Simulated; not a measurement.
# Yb4S5, a composed functional: a self-consistent calculation at fixed positions

Program: an electronic-structure code (development build), plane waves with its own PAW datasets. The system is an isolated atom, molecule or cluster in a periodic box.

## Input

Lengths are in Å, energies in eV and positions fractional. Keys for the starting density, mixing and convergence are left out.

```yaml
crystal:
  lattice:
    - [15.160085, 0.0, 0.0]
    - [0.0, 15.160085, 0.0]
    - [0.0, 0.0, 15.160085]
  atoms:
    - { symbol: Yb, position: [0.371447834, 0.5, 0.375578099] }
    - { symbol: S, position: [0.371447834, 0.371447834, 0.5] }
    - { symbol: S, position: [0.5, 0.5, 0.5] }
    - { symbol: Yb, position: [0.5, 0.371447834, 0.624421901] }
    - { symbol: S, position: [0.371447834, 0.628552166, 0.5] }
    - { symbol: Yb, position: [0.5, 0.628552166, 0.624421901] }
    - { symbol: Yb, position: [0.628552166, 0.5, 0.375578099] }
    - { symbol: S, position: [0.628552166, 0.371447834, 0.5] }
    - { symbol: S, position: [0.628552166, 0.628552166, 0.5] }
kpoints:
  mp_grid: { grid: [1, 1, 1], shift: [0.0, 0.0, 0.0] }
magnetization:
  spin_polarized: false
scf:
  occupations: { method: cold, width: 0.1662 }
  lower_state_search: "off"
hamiltonian:
  pseudopotentials: { kind: paw }
  xc: { exchange: pbe, correlation: lyp }
basis:
  ecutwfc: 420
```

## Result

- Free energy: -59657.8896 eV per cell, -6628.6544 eV per atom (its zero depends on the PAW datasets)
- Energy extrapolated to zero smearing: -59657.8896 eV per cell
- Valence electrons: 126
- k-points at the start of the run: 1
- Spin: not polarised

Electrons near each atom are the smooth valence density's integral over a sphere (radii in Å: Yb 1.40, S 1.32). The spheres may overlap, only waves up to 11 Å⁻¹ are summed, and the values aren't ionic charges.

| Atom | Electrons |
|---|---|
| Yb 1 | 22.03 |
| S 2 | 5.18 |
| S 3 | 5.25 |
| Yb 4 | 22.03 |
| S 5 | 5.18 |
| Yb 6 | 22.03 |
| Yb 7 | 22.03 |
| S 8 | 5.18 |
| S 9 | 5.18 |

Long-wave Fourier components of the smooth valence density, as its integral over the cell times exp(-iG·r), in electrons:

| h k l | d, Å | Re | Im |
|---|---|---|---|
| 0 0 1 | 15.160 | -96.4 | 0.00 |
| 0 1 0 | 15.160 | -101 | 0.00 |
| 1 0 0 | 15.160 | -101 | 0.00 |
| 0 1 1 | 10.720 | 76.8 | 9.67 |
| 0 1 -1 | 10.720 | 76.8 | -9.67 |
| 1 0 1 | 10.720 | 76.8 | -9.67 |
| 1 0 -1 | 10.720 | 76.8 | 9.67 |
| 1 1 0 | 10.720 | 80.0 | 0.00 |
| 1 -1 0 | 10.720 | 80.0 | 0.00 |
| 1 1 1 | 8.753 | -60.4 | 0.00 |
| 1 1 -1 | 8.753 | -60.4 | 0.00 |
| 1 -1 1 | 8.753 | -60.4 | 0.00 |
| 1 -1 -1 | 8.753 | -60.4 | 0.00 |
| 0 0 2 | 7.580 | 28.6 | 0.00 |

This state isn't known to be the ground state.
